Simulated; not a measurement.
# Nb3Ru6, r2SCAN: a self-consistent calculation at fixed positions

Program: an electronic-structure code (development build), plane waves with its own PAW datasets. The cell is a known structure type with other elements put in, at an estimated volume. It was generated, and needn't be a real material.

## Input

Lengths are in Å, energies in eV and positions fractional. Keys for the starting density, mixing and convergence are left out.

```yaml
crystal:
  lattice:
    - [2.326468, 4.029559, 0.0]
    - [-2.326468, 4.029559, 0.0]
    - [0.0, 0.0, 6.353516]
  atoms:
    - { symbol: Nb, position: [0.5, 0.5, 0.5] }
    - { symbol: Nb, position: [0.5, 0.0, 0.83333] }
    - { symbol: Nb, position: [0.0, 0.5, 0.16667] }
    - { symbol: Ru, position: [0.16667, 0.16667, 0.5] }
    - { symbol: Ru, position: [0.83333, 0.33334, 0.83333] }
    - { symbol: Ru, position: [0.66666, 0.16667, 0.16667] }
    - { symbol: Ru, position: [0.83333, 0.83333, 0.5] }
    - { symbol: Ru, position: [0.16667, 0.66666, 0.83333] }
    - { symbol: Ru, position: [0.33334, 0.83333, 0.16667] }
kpoints:
  mp_grid: { grid: [5, 5, 3], shift: [0.0, 0.0, 0.5] }
magnetization:
  spin_polarized: false
scf:
  occupations: { method: fermi_dirac, width: 0.0346 }
  lower_state_search: "off"
hamiltonian:
  pseudopotentials: { kind: paw }
  xc: r2scan
basis:
  ecutwfc: 500
```

## Result

- Free energy: -49032.4951 eV per cell, -5448.0550 eV per atom (its zero depends on the PAW datasets)
- Energy extrapolated to zero smearing: -49032.4747 eV per cell
- Valence electrons: 135
- k-points at the start of the run: 10
- Spin: not polarised

Electrons near each atom are the smooth valence density's integral over a sphere (radii in Å: Nb 1.40, Ru 1.40). The spheres may overlap, only waves up to 11 Å⁻¹ are summed, and the values aren't ionic charges.

| Atom | Electrons |
|---|---|
| Nb 1 | 12.03 |
| Nb 2 | 12.03 |
| Nb 3 | 12.03 |
| Ru 4 | 15.81 |
| Ru 5 | 15.81 |
| Ru 6 | 15.81 |
| Ru 7 | 15.81 |
| Ru 8 | 15.81 |
| Ru 9 | 15.81 |

Long-wave Fourier components of the smooth valence density, as its integral over the cell times exp(-iG·r), in electrons:

| h k l | d, Å | Re | Im |
|---|---|---|---|
| 1 1 0 | 4.030 | 3.05 | 0.00 |
| 0 1 0 | 4.030 | 3.05 | 0.00 |
| 1 0 0 | 4.030 | 3.05 | 0.00 |
| 1 1 1 | 3.403 | 6.01 | 0.00 |
| 1 1 -1 | 3.403 | 6.01 | 0.00 |
| 0 1 1 | 3.403 | -3.01 | -5.21 |
| 0 1 -1 | 3.403 | -3.01 | 5.21 |
| 1 0 1 | 3.403 | -3.01 | 5.21 |
| 1 0 -1 | 3.403 | -3.01 | -5.21 |
| 0 1 2 | 2.495 | 2.60 | -4.50 |
| 0 1 -2 | 2.495 | 2.60 | 4.50 |
| 1 0 2 | 2.495 | 2.60 | 4.50 |
| 1 0 -2 | 2.495 | 2.60 | -4.50 |
| 1 1 2 | 2.495 | -5.20 | 0.00 |

This state isn't known to be the ground state.
